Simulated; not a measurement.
# Nd2O2Cl2, a composed functional: a self-consistent calculation at fixed positions

Program: an electronic-structure code (development build), plane waves with its own PAW datasets. The cell is a slab in vacuum. It was generated, and needn't be a real material.

## Input

Lengths are in Å, energies in eV and positions fractional. Keys for the starting density, mixing and convergence are left out.

```yaml
crystal:
  lattice:
    - [3.926671, 0.0, 0.0]
    - [0.055162, 3.989468, 0.0]
    - [0.0, 0.0, 21.79349891]
  atoms:
    - { symbol: Nd, position: [0.026143, 0.504539, 0.55775777] }
    - { symbol: Nd, position: [0.506373, 0.003572, 0.44223569] }
    - { symbol: O, position: [0.033583, 0.966878, 0.49702833] }
    - { symbol: O, position: [0.522024, 0.490548, 0.49962296] }
    - { symbol: Cl, position: [0.019684, 0.495466, 0.39002457] }
    - { symbol: Cl, position: [0.518312, 0.976101, 0.60997543] }
kpoints:
  mp_grid: { grid: [5, 5, 1], shift: [0.5, 0.5, 0.0] }
magnetization:
  spin_polarized: false
scf:
  occupations: { method: fermi_dirac }
  lower_state_search: "off"
hamiltonian:
  pseudopotentials: { kind: paw }
  xc:
    exchange: { pbe: { weight: 1.0, kappa: 1.297, mu: 0.1107 } }
    correlation: pbe
efield:
  axis: 3
  dipole_correction: true
  amplitude: 0.255
basis:
  ecutwfc: 420
```

## Result

- Free energy: -17661.3946 eV per cell, -2943.5658 eV per atom (its zero depends on the PAW datasets)
- Energy extrapolated to zero smearing: -17660.7848 eV per cell
- Valence electrons: 54
- k-points at the start of the run: 13
- Spin: not polarised

Electrons near each atom are the smooth valence density's integral over a sphere (radii in Å: Nd 1.40, O 0.95, Cl 1.28). The spheres may overlap, only waves up to 11 Å⁻¹ are summed, and the values aren't ionic charges.

| Atom | Electrons |
|---|---|
| Nd 1 | 11.57 |
| Nd 2 | 11.60 |
| O 3 | 5.67 |
| O 4 | 5.66 |
| Cl 5 | 6.23 |
| Cl 6 | 6.23 |

Long-wave Fourier components of the smooth valence density, as its integral over the cell times exp(-iG·r), in electrons:

| h k l | d, Å | Re | Im |
|---|---|---|---|
| 0 0 1 | 21.794 | -48.3 | -0.16 |
| 0 0 2 | 10.897 | 33.8 | 0.29 |
| 0 0 3 | 7.264 | -16.7 | -0.38 |
| 0 0 4 | 5.448 | 3.27 | 0.46 |
| 0 0 5 | 4.359 | 3.40 | -0.54 |
| 0 1 0 | 3.990 | -0.17 | 1.41 |
| 1 0 0 | 3.926 | -0.18 | -1.48 |
| 0 1 1 | 3.924 | -0.54 | -1.32 |
| 0 1 -1 | 3.924 | 0.84 | -1.19 |
| 1 0 1 | 3.864 | 0.04 | 1.25 |
| 1 0 -1 | 3.864 | 0.30 | 1.52 |
| 0 1 2 | 3.746 | 0.95 | 3.01 |
| 0 1 -2 | 3.746 | -1.17 | -1.24 |
| 1 0 2 | 3.694 | -0.16 | -2.84 |

This state isn't known to be the ground state.
